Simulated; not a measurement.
# ClLu2, a composed functional: a self-consistent calculation at fixed positions

Program: an electronic-structure code (development build), plane waves with its own PAW datasets. The cell is a crystal's, with a point defect. It was generated, and needn't be a real material.

## Input

Lengths are in Å, energies in eV and positions fractional. Keys for the starting density, mixing and convergence are left out.

```yaml
crystal:
  lattice:
    - [1.787843, 2.999899, -0.026563]
    - [-1.727837, 2.965254, 0.041282]
    - [-0.196809, -1.966239, 9.219544]
  atoms:
    - { symbol: Cl, position: [0.620132, 0.671987, 0.884472] }
    - { symbol: Lu, position: [0.14285, 0.129719, 0.380575] }
    - { symbol: Lu, position: [0.914225, 0.826489, 0.612618] }
kpoints:
  mp_grid: { grid: [6, 6, 2], shift: [0.0, 0.0, 0.0] }
magnetization:
  spin_polarized: false
scf:
  occupations: { method: fermi_dirac }
  lower_state_search: "off"
hamiltonian:
  pseudopotentials: { kind: paw }
  xc: { exchange: r2scan, correlation: pbe }
basis:
  ecutwfc: 500
```

## Result

- Free energy: -30567.2583 eV per cell, -10189.0861 eV per atom (its zero depends on the PAW datasets)
- Energy extrapolated to zero smearing: -30567.2096 eV per cell
- Valence electrons: 57
- k-points at the start of the run: 40
- Spin: not polarised

Electrons near each atom are the smooth valence density's integral over a sphere (radii in Å: Cl 1.28, Lu 1.40). The spheres may overlap, only waves up to 11 Å⁻¹ are summed, and the values aren't ionic charges.

| Atom | Electrons |
|---|---|
| Cl 1 | 6.16 |
| Lu 2 | 22.97 |
| Lu 3 | 22.88 |

Long-wave Fourier components of the smooth valence density, as its integral over the cell times exp(-iG·r), in electrons:

| h k l | d, Å | Re | Im |
|---|---|---|---|
| 0 0 1 | 9.219 | -30.5 | 3.72 |
| 0 0 2 | 4.610 | 5.86 | 5.74 |
| 0 0 3 | 3.073 | 17.9 | 4.19 |
| 1 0 0 | 3.025 | 22.9 | -2.16 |
| 1 0 -1 | 3.002 | -4.59 | 4.38 |
| 0 1 0 | 2.995 | 18.0 | 5.86 |
| 1 1 -1 | 2.963 | 22.1 | -3.50 |
| 1 1 0 | 2.918 | -4.37 | -3.13 |
| 0 1 -1 | 2.911 | 4.35 | 3.70 |
| 0 1 1 | 2.789 | -34.4 | -4.03 |
| 1 0 1 | 2.762 | -35.1 | 5.14 |
| 1 1 -2 | 2.733 | -35.1 | 3.23 |
| 1 0 -2 | 2.709 | -16.0 | 6.30 |
| 1 1 1 | 2.631 | -17.2 | -2.03 |

This state isn't known to be the ground state.
